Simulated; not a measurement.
# Pb2La6, a composed functional: a self-consistent calculation at fixed positions

Program: an electronic-structure code (development build), plane waves with its own PAW datasets. The cell is a known structure type with other elements put in, then strained and with its atoms displaced. It was generated, and needn't be a real material.

## Input

Lengths are in Å, energies in eV and positions fractional. Keys for the starting density, mixing and convergence are left out.

```yaml
crystal:
  lattice:
    - [5.984321, -0.005772, -0.009975]
    - [-2.997159, 5.207513, 0.002411]
    - [-0.017679, -0.005273, 10.663197]
  atoms:
    - { symbol: Pb, position: [0.380103, 0.773202, 0.249591] }
    - { symbol: Pb, position: [0.66388, 0.261332, 0.790297] }
    - { symbol: La, position: [0.957383, 0.028579, 0.215653] }
    - { symbol: La, position: [0.009168, 0.027848, 0.72051] }
    - { symbol: La, position: [0.334677, 0.693418, 0.570166] }
    - { symbol: La, position: [0.667117, 0.325309, 0.095279] }
    - { symbol: La, position: [0.310061, 0.651947, 0.899048] }
    - { symbol: La, position: [0.636614, 0.384621, 0.390926] }
kpoints:
  mp_grid: { grid: [4, 4, 2], shift: [0.0, 0.5, 0.5] }
magnetization:
  spin_polarized: false
scf:
  occupations: { method: fermi_dirac, width: 0.0239 }
  lower_state_search: "off"
hamiltonian:
  pseudopotentials: { kind: paw }
  xc: { exchange: pbe, correlation: pbe }
basis:
  ecutwfc: 420
```

## Result

- Free energy: -61313.3093 eV per cell, -7664.1637 eV per atom (its zero depends on the PAW datasets)
- Energy extrapolated to zero smearing: -61313.2957 eV per cell
- Valence electrons: 94
- k-points at the start of the run: 16
- Spin: not polarised

Electrons near each atom are the smooth valence density's integral over a sphere (radii in Å: Pb 1.40, La 1.40). The spheres may overlap, only waves up to 11 Å⁻¹ are summed, and the values aren't ionic charges.

| Atom | Electrons |
|---|---|
| Pb 1 | 12.12 |
| Pb 2 | 12.10 |
| La 3 | 8.22 |
| La 4 | 8.17 |
| La 5 | 8.19 |
| La 6 | 8.29 |
| La 7 | 8.17 |
| La 8 | 8.21 |

Long-wave Fourier components of the smooth valence density, as its integral over the cell times exp(-iG·r), in electrons:

| h k l | d, Å | Re | Im |
|---|---|---|---|
| 0 0 1 | 10.663 | 3.18 | -2.16 |
| 0 0 2 | 5.332 | -23.9 | 1.24 |
| 0 1 0 | 5.205 | -0.37 | -1.31 |
| 1 -1 0 | 5.192 | -16.7 | 2.96 |
| 1 0 0 | 5.184 | -14.4 | 2.32 |
| 0 1 -1 | 4.679 | -7.89 | -4.96 |
| 0 1 1 | 4.675 | 8.65 | -6.14 |
| 1 -1 -1 | 4.673 | -5.61 | 0.66 |
| 1 0 -1 | 4.668 | 1.35 | -0.63 |
| 1 -1 1 | 4.664 | -3.01 | -1.96 |
| 1 0 1 | 4.656 | -0.33 | 8.35 |
| 0 1 -2 | 3.726 | -16.6 | 10.4 |
| 1 -1 -2 | 3.724 | -3.46 | 2.50 |
| 1 0 -2 | 3.723 | -1.10 | 3.46 |

This state isn't known to be the ground state.
